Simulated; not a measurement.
# Cl6Sc2Rb2, PBE0: a self-consistent calculation at fixed positions

Program: an electronic-structure code (development build), plane waves with its own PAW datasets. The cell is a known structure type with other elements put in, then strained and with its atoms displaced. It was generated, and needn't be a real material.

## Input

Lengths are in Å, energies in eV and positions fractional. Keys for the starting density, mixing and convergence are left out.

```yaml
crystal:
  lattice:
    - [7.489705, -0.063151, -0.026139]
    - [-3.799542, 6.306664, 0.023966]
    - [-0.021498, 0.010348, 5.967466]
  atoms:
    - { symbol: Cl, position: [0.178382, 0.860455, 0.20657] }
    - { symbol: Cl, position: [0.28004, 0.147192, 0.742962] }
    - { symbol: Cl, position: [0.144825, 0.349623, 0.211305] }
    - { symbol: Cl, position: [0.825453, 0.143018, 0.746966] }
    - { symbol: Cl, position: [0.676222, 0.849781, 0.223985] }
    - { symbol: Cl, position: [0.806269, 0.661476, 0.738096] }
    - { symbol: Sc, position: [0.946794, 0.994403, 0.0201] }
    - { symbol: Sc, position: [0.999605, 0.001014, 0.511364] }
    - { symbol: Rb, position: [0.314506, 0.679455, 0.728659] }
    - { symbol: Rb, position: [0.616367, 0.303488, 0.237117] }
kpoints:
  mp_grid: { grid: [2, 2, 2], shift: [0, 0, 0] }
magnetization:
  spin_polarized: false
scf:
  occupations: { method: fermi_dirac }
hamiltonian:
  pseudopotentials: { kind: paw }
  xc: pbe0
basis:
  ecutwfc: 420
```

## Result

The hybrid ran on the mesh above. Its free energy and density were then corrected to a 3×3×3 mesh, by adding the change that a PBE run showed between the two meshes.

- Free energy: -17312.4522 eV per cell, -1731.2452 eV per atom (its zero depends on the PAW datasets)
- Valence electrons: 82
- k-points at the start of the run: 8
- Spin: not polarised

Electrons near each atom are the smooth valence density's integral over a sphere (radii in Å: Cl 1.28, Sc 1.40, Rb 1.40). The spheres may overlap, only waves up to 11 Å⁻¹ are summed, and the values aren't ionic charges.

| Atom | Electrons |
|---|---|
| Cl 1 | 6.26 |
| Cl 2 | 6.37 |
| Cl 3 | 6.27 |
| Cl 4 | 6.34 |
| Cl 5 | 6.43 |
| Cl 6 | 6.28 |
| Sc 7 | 10.03 |
| Sc 8 | 9.83 |
| Rb 9 | 7.43 |
| Rb 10 | 7.43 |

Long-wave Fourier components of the smooth valence density, as its integral over the cell times exp(-iG·r), in electrons:

| h k l | d, Å | Re | Im |
|---|---|---|---|
| 1 -1 0 | 6.480 | 18.3 | 3.54 |
| 1 0 0 | 6.383 | 17.6 | 1.49 |
| 0 1 0 | 6.274 | 21.4 | 0.20 |
| 0 0 1 | 5.967 | 2.80 | -0.16 |
| 1 -1 -1 | 4.407 | 1.26 | 1.57 |
| 1 -1 1 | 4.372 | -1.83 | 3.11 |
| 1 0 -1 | 4.368 | -1.02 | 0.14 |
| 1 0 1 | 4.350 | 1.69 | 3.72 |
| 0 1 1 | 4.331 | -2.42 | -0.88 |
| 0 1 -1 | 4.317 | 3.94 | 0.56 |
| 2 -1 0 | 3.744 | 14.3 | 9.38 |
| 1 -2 0 | 3.679 | 16.4 | 2.20 |
| 1 1 0 | 3.626 | 15.4 | 2.81 |
| 2 -2 0 | 3.240 | -3.33 | 0.41 |

This state isn't known to be the ground state.
